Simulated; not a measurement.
# SeSO2CFH3, PBE: a self-consistent calculation at fixed positions

Program: an electronic-structure code (development build), plane waves with its own PAW datasets. The system is an isolated atom, molecule or cluster in a periodic box.

## Input

Lengths are in Å, energies in eV and positions fractional. Keys for the starting density, mixing and convergence are left out.

```yaml
crystal:
  lattice:
    - [12.640813, 0.0, 0.0]
    - [0.0, 10.797213, 0.0]
    - [0.0, 0.0, 11.400242]
  atoms:
    - { symbol: Se, position: [0.607848204, 0.643546175, 0.41712932] }
    - { symbol: S, position: [0.557734534, 0.541671923, 0.581704085] }
    - { symbol: O, position: [0.473532897, 0.449094258, 0.511116423] }
    - { symbol: C, position: [0.379508591, 0.436233565, 0.580603919] }
    - { symbol: O, position: [0.6589346, 0.50785639, 0.33759878] }
    - { symbol: F, position: [0.304466791, 0.356453825, 0.524029257] }
    - { symbol: H, position: [0.349585312, 0.518016287, 0.603251419] }
    - { symbol: H, position: [0.401784078, 0.380334526, 0.66240122] }
    - { symbol: H, position: [0.695533209, 0.452399168, 0.382832851] }
kpoints:
  mp_grid: { grid: [1, 1, 1], shift: [0.0, 0.0, 0.0] }
magnetization:
  spin_polarized: false
scf:
  occupations: { method: gaussian, width: 0.0202 }
  lower_state_search: "off"
hamiltonian:
  pseudopotentials: { kind: paw }
  xc: pbe
basis:
  ecutwfc: 420
```

## Result

- Free energy: -8608.9735 eV per cell, -956.5526 eV per atom (its zero depends on the PAW datasets)
- Energy extrapolated to zero smearing: -8608.9735 eV per cell
- Valence electrons: 48
- k-points at the start of the run: 1
- Spin: not polarised

Electrons near each atom are the smooth valence density's integral over a sphere (radii in Å: Se 1.40, S 1.32, O 0.95, C 1.06, F 0.96, H 0.66). The spheres may overlap, only waves up to 11 Å⁻¹ are summed, and the values aren't ionic charges.

| Atom | Electrons |
|---|---|
| Se 1 | 15.15 |
| S 2 | 5.68 |
| O 3 | 5.87 |
| C 4 | 4.84 |
| O 5 | 5.86 |
| F 6 | 6.75 |
| H 7 | 1.02 |
| H 8 | 0.83 |
| H 9 | 1.19 |

Long-wave Fourier components of the smooth valence density, as its integral over the cell times exp(-iG·r), in electrons:

| h k l | d, Å | Re | Im |
|---|---|---|---|
| 1 0 0 | 12.641 | -33.2 | 6.15 |
| 0 0 1 | 11.400 | -39.4 | -6.03 |
| 0 1 0 | 10.797 | -36.7 | 4.23 |
| 1 0 1 | 8.466 | 39.1 | 0.78 |
| 1 0 -1 | 8.466 | 15.9 | -5.93 |
| 1 1 0 | 8.210 | 11.3 | -10.5 |
| 1 -1 0 | 8.210 | 40.3 | 0.36 |
| 0 1 1 | 7.839 | 36.8 | 1.26 |
| 0 1 -1 | 7.839 | 22.4 | -6.70 |
| 1 1 1 | 6.662 | -22.5 | 6.39 |
| 1 1 -1 | 6.662 | 5.61 | 5.95 |
| 1 -1 1 | 6.662 | -37.8 | -5.81 |
| 1 -1 -1 | 6.662 | -30.0 | 1.44 |
| 2 0 0 | 6.320 | 4.15 | -11.9 |

This state isn't known to be the ground state.
